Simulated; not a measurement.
# Ti2Pr2Ge2, r2SCAN: a self-consistent calculation at fixed positions

Program: an electronic-structure code (development build), plane waves with its own PAW datasets. The cell matches entry 1526895 of the Crystallography Open Database, at 1.001 times its volume per atom.

## Input

Lengths are in Å, energies in eV and positions fractional. Keys for the starting density, mixing and convergence are left out.

```yaml
crystal:
  lattice:
    - [4.11779785, 0.0, 0.0]
    - [0.0, 4.11779785, 0.0]
    - [0.0, 0.0, 7.87352555]
  atoms:
    - { symbol: Ti, position: [0.75, 0.25, 0.0] }
    - { symbol: Ti, position: [0.25, 0.75, 0.0] }
    - { symbol: Pr, position: [0.25, 0.25, 0.65] }
    - { symbol: Pr, position: [0.75, 0.75, 0.35] }
    - { symbol: Ge, position: [0.25, 0.25, 0.222] }
    - { symbol: Ge, position: [0.75, 0.75, 0.778] }
kpoints:
  mp_grid: { grid: [5, 5, 3], shift: [0.5, 0.5, 0.5] }
magnetization:
  spin_polarized: false
scf:
  occupations: { method: fermi_dirac, width: 0.0257 }
  lower_state_search: standard
hamiltonian:
  pseudopotentials: { kind: paw }
  xc: r2scan
basis:
  ecutwfc: 500
```

## Result

- Free energy: -27513.0889 eV per cell, -4585.5148 eV per atom (its zero depends on the PAW datasets)
- Energy extrapolated to zero smearing: -27513.0673 eV per cell
- Valence electrons: 78
- k-points at the start of the run: 12
- Spin: not polarised

Electrons near each atom are the smooth valence density's integral over a sphere (radii in Å: Ti 1.40, Pr 1.40, Ge 1.40). The spheres may overlap, only waves up to 11 Å⁻¹ are summed, and the values aren't ionic charges.

| Atom | Electrons |
|---|---|
| Ti 1 | 10.89 |
| Ti 2 | 10.89 |
| Pr 3 | 10.42 |
| Pr 4 | 10.42 |
| Ge 5 | 13.18 |
| Ge 6 | 13.18 |

Long-wave Fourier components of the smooth valence density, as its integral over the cell times exp(-iG·r), in electrons:

| h k l | d, Å | Re | Im |
|---|---|---|---|
| 0 0 1 | 7.873 | 13.4 | 0.00 |
| 0 0 2 | 3.937 | -8.26 | 0.00 |
| 0 1 1 | 3.649 | -9.76 | 0.00 |
| 0 1 -1 | 3.649 | 9.76 | 0.00 |
| 1 0 1 | 3.649 | -9.76 | 0.00 |
| 1 0 -1 | 3.649 | 9.76 | 0.00 |
| 1 1 0 | 2.912 | -15.6 | 0.00 |
| 1 -1 0 | 2.912 | 15.6 | 0.00 |
| 0 1 2 | 2.846 | -16.1 | 0.00 |
| 0 1 -2 | 2.846 | 16.1 | 0.00 |
| 1 0 2 | 2.846 | -16.1 | 0.00 |
| 1 0 -2 | 2.846 | 16.1 | 0.00 |
| 1 1 1 | 2.731 | 15.7 | 0.00 |
| 1 1 -1 | 2.731 | 15.7 | 0.00 |

This state isn't known to be the ground state.
